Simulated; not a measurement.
# CoTl2Br6, LDA: a self-consistent calculation at fixed positions

Program: an electronic-structure code (development build), plane waves with its own PAW datasets. The cell is a known structure type with other elements put in, at an estimated volume. It was generated, and needn't be a real material.

## Input

Lengths are in Å, energies in eV and positions fractional. Keys for the starting density, mixing and convergence are left out.

```yaml
crystal:
  lattice:
    - [0.0, 4.77855295, 4.77855295]
    - [4.77855295, 0.0, 4.77855295]
    - [4.77855295, 4.77855295, 0.0]
  atoms:
    - { symbol: Co, position: [0.0, 0.0, 0.0] }
    - { symbol: Tl, position: [0.25, 0.25, 0.25] }
    - { symbol: Tl, position: [0.75, 0.75, 0.75] }
    - { symbol: Br, position: [0.75, 0.25, 0.25] }
    - { symbol: Br, position: [0.25, 0.75, 0.25] }
    - { symbol: Br, position: [0.25, 0.75, 0.75] }
    - { symbol: Br, position: [0.75, 0.25, 0.75] }
    - { symbol: Br, position: [0.25, 0.25, 0.75] }
    - { symbol: Br, position: [0.75, 0.75, 0.25] }
kpoints:
  mp_grid: { grid: [3, 3, 3], shift: [0.0, 0.0, 0.0] }
magnetization:
  spin_polarized: false
scf:
  occupations: { method: fermi_dirac }
  lower_state_search: "off"
hamiltonian:
  pseudopotentials: { kind: paw }
  xc: lda
basis:
  ecutwfc: 420
```

## Result

- Free energy: -43523.3979 eV per cell, -4835.9331 eV per atom (its zero depends on the PAW datasets)
- Energy extrapolated to zero smearing: -43523.2837 eV per cell
- Valence electrons: 85
- k-points at the start of the run: 4
- Spin: not polarised

Electrons near each atom are the smooth valence density's integral over a sphere (radii in Å: Co 1.39, Tl 1.40, Br 1.40). The spheres may overlap, only waves up to 11 Å⁻¹ are summed, and the values aren't ionic charges.

| Atom | Electrons |
|---|---|
| Co 1 | 16.87 |
| Tl 2 | 11.12 |
| Tl 3 | 11.12 |
| Br 4 | 6.04 |
| Br 5 | 6.04 |
| Br 6 | 6.04 |
| Br 7 | 6.04 |
| Br 8 | 6.04 |
| Br 9 | 6.04 |

Long-wave Fourier components of the smooth valence density, as its integral over the cell times exp(-iG·r), in electrons:

| h k l | d, Å | Re | Im |
|---|---|---|---|
| 0 1 0 | 5.518 | 15.3 | 0.00 |
| 1 0 0 | 5.518 | 15.3 | 0.00 |
| 1 1 1 | 5.518 | 15.3 | 0.00 |
| 0 0 1 | 5.518 | 15.3 | 0.00 |
| 0 1 1 | 4.779 | 4.97 | 0.00 |
| 1 0 1 | 4.779 | 4.97 | 0.00 |
| 1 1 0 | 4.779 | 4.97 | 0.00 |
| 1 1 2 | 3.379 | 21.7 | 0.00 |
| 1 -1 0 | 3.379 | 21.7 | 0.00 |
| 0 1 -1 | 3.379 | 21.7 | 0.00 |
| 1 0 -1 | 3.379 | 21.7 | 0.00 |
| 1 2 1 | 3.379 | 21.7 | 0.00 |
| 2 1 1 | 3.379 | 21.7 | 0.00 |
| 0 1 2 | 2.882 | 12.3 | 0.00 |

This state isn't known to be the ground state.
